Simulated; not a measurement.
# S8Tl4Au2P2, a composed functional: a self-consistent calculation at fixed positions

Program: an electronic-structure code (development build), plane waves with its own PAW datasets. The cell matches entry 4027823 of the Crystallography Open Database, at 0.992 times its volume per atom.

## Input

Lengths are in Å, energies in eV and positions fractional. Keys for the starting density, mixing and convergence are left out.

```yaml
crystal:
  lattice:
    - [6.441768, 0.0, 0.0]
    - [0.0, 6.651208, 0.0]
    - [-0.614017, 0.0, 9.147889]
  atoms:
    - { symbol: S, position: [0.8824, 0.4914, 0.2306] }
    - { symbol: S, position: [0.1176, 0.9914, 0.7694] }
    - { symbol: S, position: [0.1176, 0.5086, 0.7694] }
    - { symbol: S, position: [0.8824, 0.0086, 0.2306] }
    - { symbol: Tl, position: [0.4242, 0.25, 0.15382] }
    - { symbol: Tl, position: [0.5758, 0.75, 0.84618] }
    - { symbol: S, position: [0.302, 0.25, 0.5111] }
    - { symbol: S, position: [0.698, 0.75, 0.4889] }
    - { symbol: Au, position: [0.0, 0.5, 0.0] }
    - { symbol: Au, position: [0.0, 0.0, 0.0] }
    - { symbol: P, position: [0.2843, 0.25, 0.7296] }
    - { symbol: P, position: [0.7157, 0.75, 0.2704] }
    - { symbol: Tl, position: [0.7896, 0.25, 0.54139] }
    - { symbol: Tl, position: [0.2104, 0.75, 0.45861] }
    - { symbol: S, position: [0.5623, 0.25, 0.8456] }
    - { symbol: S, position: [0.4377, 0.75, 0.1544] }
kpoints:
  mp_grid: { grid: [3, 3, 2], shift: [0.0, 0.5, 0.5] }
magnetization:
  spin_polarized: false
scf:
  occupations: { method: fermi_dirac }
  lower_state_search: "off"
hamiltonian:
  pseudopotentials: { kind: paw }
  xc: { exchange: { slater: 0.29, b88: 0.71 }, correlation: lda }
basis:
  ecutwfc: 420
```

## Result

- Free energy: -80931.4851 eV per cell, -5058.2178 eV per atom (its zero depends on the PAW datasets)
- Energy extrapolated to zero smearing: -80931.4850 eV per cell
- Valence electrons: 148
- k-points at the start of the run: 6
- Spin: not polarised

Electrons near each atom are the smooth valence density's integral over a sphere (radii in Å: S 1.32, Tl 1.40, Au 1.40, P 1.39). The spheres may overlap, only waves up to 11 Å⁻¹ are summed, and the values aren't ionic charges.

| Atom | Electrons |
|---|---|
| S 1 | 5.55 |
| S 2 | 5.55 |
| S 3 | 5.55 |
| S 4 | 5.55 |
| Tl 5 | 11.15 |
| Tl 6 | 11.15 |
| S 7 | 5.46 |
| S 8 | 5.46 |
| Au 9 | 17.96 |
| Au 10 | 17.96 |
| P 11 | 5.63 |
| P 12 | 5.63 |
| Tl 13 | 11.17 |
| Tl 14 | 11.17 |
| S 15 | 5.46 |
| S 16 | 5.46 |

Long-wave Fourier components of the smooth valence density, as the integral over the cell of the density times exp(-iG·r), in electrons:

| h k l | d, Å | Re | Im |
|---|---|---|---|
| 0 0 1 | 9.148 | 23.0 | 0.00 |
| 1 0 0 | 6.427 | 20.3 | 0.00 |
| 1 0 -1 | 5.433 | 12.9 | 0.00 |
| 0 1 1 | 5.380 | 2.71 | 0.00 |
| 0 1 -1 | 5.380 | -2.71 | 0.00 |
| 1 0 1 | 5.101 | 20.3 | 0.00 |
| 1 1 0 | 4.622 | -0.33 | 0.00 |
| 1 -1 0 | 4.622 | 0.33 | 0.00 |
| 0 0 2 | 4.574 | 23.5 | 0.00 |
| 1 1 -1 | 4.208 | -18.2 | 0.00 |
| 1 -1 -1 | 4.208 | 18.2 | 0.00 |
| 1 1 1 | 4.048 | -5.24 | 0.00 |
| 1 -1 1 | 4.048 | 5.24 | 0.00 |
| 1 0 -2 | 3.850 | 29.4 | 0.00 |

This state isn't known to be the ground state.
